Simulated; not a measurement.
# AlCu, PBE: a self-consistent calculation at fixed positions

Program: an electronic-structure code (development build), plane waves with its own PAW datasets. The system is an isolated atom, molecule or cluster in a periodic box.

## Input

Lengths are in Å, energies in eV and positions fractional. Keys for the starting density, mixing and convergence are left out.

```yaml
crystal:
  lattice:
    - [7.448878, 0.0, 0.0]
    - [0.0, 6.690053, 0.0]
    - [0.0, 0.0, 8.927805]
  atoms:
    - { symbol: Al, position: [0.338553, 0.482394, 0.130146] }
    - { symbol: Cu, position: [0.045984, 0.578359, 0.214882] }
kpoints:
  mp_grid: { grid: [1, 1, 1], shift: [0.0, 0.0, 0.0] }
magnetization:
  spin_polarized: false
scf:
  occupations: { method: fermi_dirac }
  lower_state_search: "off"
hamiltonian:
  pseudopotentials: { kind: paw }
  xc: pbe
basis:
  ecutwfc: 420
```

## Result

- Free energy: -7158.1790 eV per cell, -3579.0895 eV per atom (its zero depends on the PAW datasets)
- Energy extrapolated to zero smearing: -7158.1784 eV per cell
- Valence electrons: 22
- k-points at the start of the run: 1
- Spin: not polarised

Electrons near each atom are the smooth valence density's integral over a sphere (radii in Å: Al 1.40, Cu 1.40). The spheres may overlap, only waves up to 11 Å⁻¹ are summed, and the values aren't ionic charges.

| Atom | Electrons |
|---|---|
| Al 1 | 1.66 |
| Cu 2 | 18.19 |

Long-wave Fourier components of the smooth valence density, as its integral over the cell times exp(-iG·r), in electrons:

| h k l | d, Å | Re | Im |
|---|---|---|---|
| 0 0 1 | 8.928 | 5.68 | -19.7 |
| 1 0 0 | 7.449 | 16.3 | -7.02 |
| 0 1 0 | 6.690 | -17.8 | 8.20 |
| 1 0 1 | 5.720 | -3.08 | -17.8 |
| 1 0 -1 | 5.720 | 9.03 | 13.7 |
| 0 1 1 | 5.354 | 3.30 | 17.8 |
| 0 1 -1 | 5.354 | -12.4 | -14.5 |
| 1 1 0 | 4.977 | -11.4 | 13.5 |
| 1 -1 0 | 4.977 | -15.9 | -2.25 |
| 0 0 2 | 4.464 | -15.1 | -8.53 |
| 1 1 1 | 4.347 | 10.2 | 14.4 |
| 1 1 -1 | 4.347 | -14.5 | -7.63 |
| 1 -1 1 | 4.347 | -5.45 | 15.2 |
| 1 -1 -1 | 4.347 | -0.52 | -15.5 |

This state isn't known to be the ground state.
